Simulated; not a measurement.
# Pt3Re4Cs2, r2SCAN: a self-consistent calculation at fixed positions

Program: an electronic-structure code (development build), plane waves with its own PAW datasets. The cell is a known structure type with other elements put in, then strained and with its atoms displaced. It was generated, and needn't be a real material.

## Input

Lengths are in Å, energies in eV and positions fractional. Keys for the starting density, mixing and convergence are left out.

```yaml
crystal:
  lattice:
    - [-5.439861, -0.081597, 3.133046]
    - [5.418082, 0.097513, 3.096031]
    - [0.10126, 6.708765, 3.131476]
  atoms:
    - { symbol: Pt, position: [0.951424, 0.962356, 0.00757] }
    - { symbol: Re, position: [0.714413, 0.061531, 0.24287] }
    - { symbol: Re, position: [0.281942, 0.939206, 0.79338] }
    - { symbol: Re, position: [0.939245, 0.262035, 0.778016] }
    - { symbol: Re, position: [0.065645, 0.740657, 0.219292] }
    - { symbol: Pt, position: [0.000525, 0.506197, 0.995095] }
    - { symbol: Pt, position: [0.50967, 0.04403, 0.996622] }
    - { symbol: Cs, position: [0.666546, 0.634947, 0.666172] }
    - { symbol: Cs, position: [0.353435, 0.371052, 0.305206] }
kpoints:
  mp_grid: { grid: [4, 4, 3], shift: [0.0, 0.0, 0.0] }
magnetization:
  spin_polarized: false
scf:
  occupations: { method: tetrahedron }
  lower_state_search: "off"
hamiltonian:
  pseudopotentials: { kind: paw }
  xc: r2scan
basis:
  ecutwfc: 500
```

## Result

- Free energy: -92487.0390 eV per cell, -10276.3377 eV per atom (its zero depends on the PAW datasets)
- Valence electrons: 132
- k-points at the start of the run: 26
- Spin: not polarised

Electrons near each atom are the smooth valence density's integral over a sphere (radii in Å: Pt 1.40, Re 1.40, Cs 1.40). The spheres may overlap, only waves up to 11 Å⁻¹ are summed, and the values aren't ionic charges.

| Atom | Electrons |
|---|---|
| Pt 1 | 17.78 |
| Re 2 | 13.78 |
| Re 3 | 14.15 |
| Re 4 | 14.03 |
| Re 5 | 13.97 |
| Pt 6 | 17.80 |
| Pt 7 | 17.88 |
| Cs 8 | 6.72 |
| Cs 9 | 6.73 |

Long-wave Fourier components of the smooth valence density, as its integral over the cell times exp(-iG·r), in electrons:

| h k l | d, Å | Re | Im |
|---|---|---|---|
| 0 0 1 | 6.698 | 51.5 | -0.93 |
| 1 -1 0 | 5.427 | -27.6 | -3.39 |
| 1 0 0 | 5.045 | 24.7 | 5.35 |
| 0 1 1 | 5.034 | 27.4 | -0.54 |
| 1 0 1 | 5.003 | 25.3 | 2.39 |
| 0 1 0 | 4.961 | 26.4 | 0.09 |
| 1 -1 -1 | 4.287 | -21.3 | -3.21 |
| 1 -1 1 | 4.149 | -20.9 | -5.59 |
| 0 1 2 | 3.474 | 9.11 | 4.21 |
| 1 0 -1 | 3.467 | 10.8 | 0.99 |
| 1 0 2 | 3.426 | 9.89 | 2.19 |
| 0 1 -1 | 3.403 | 9.31 | 1.34 |
| 0 0 2 | 3.349 | -2.88 | 2.96 |
| 1 1 1 | 3.115 | 28.0 | 6.97 |

This state isn't known to be the ground state.
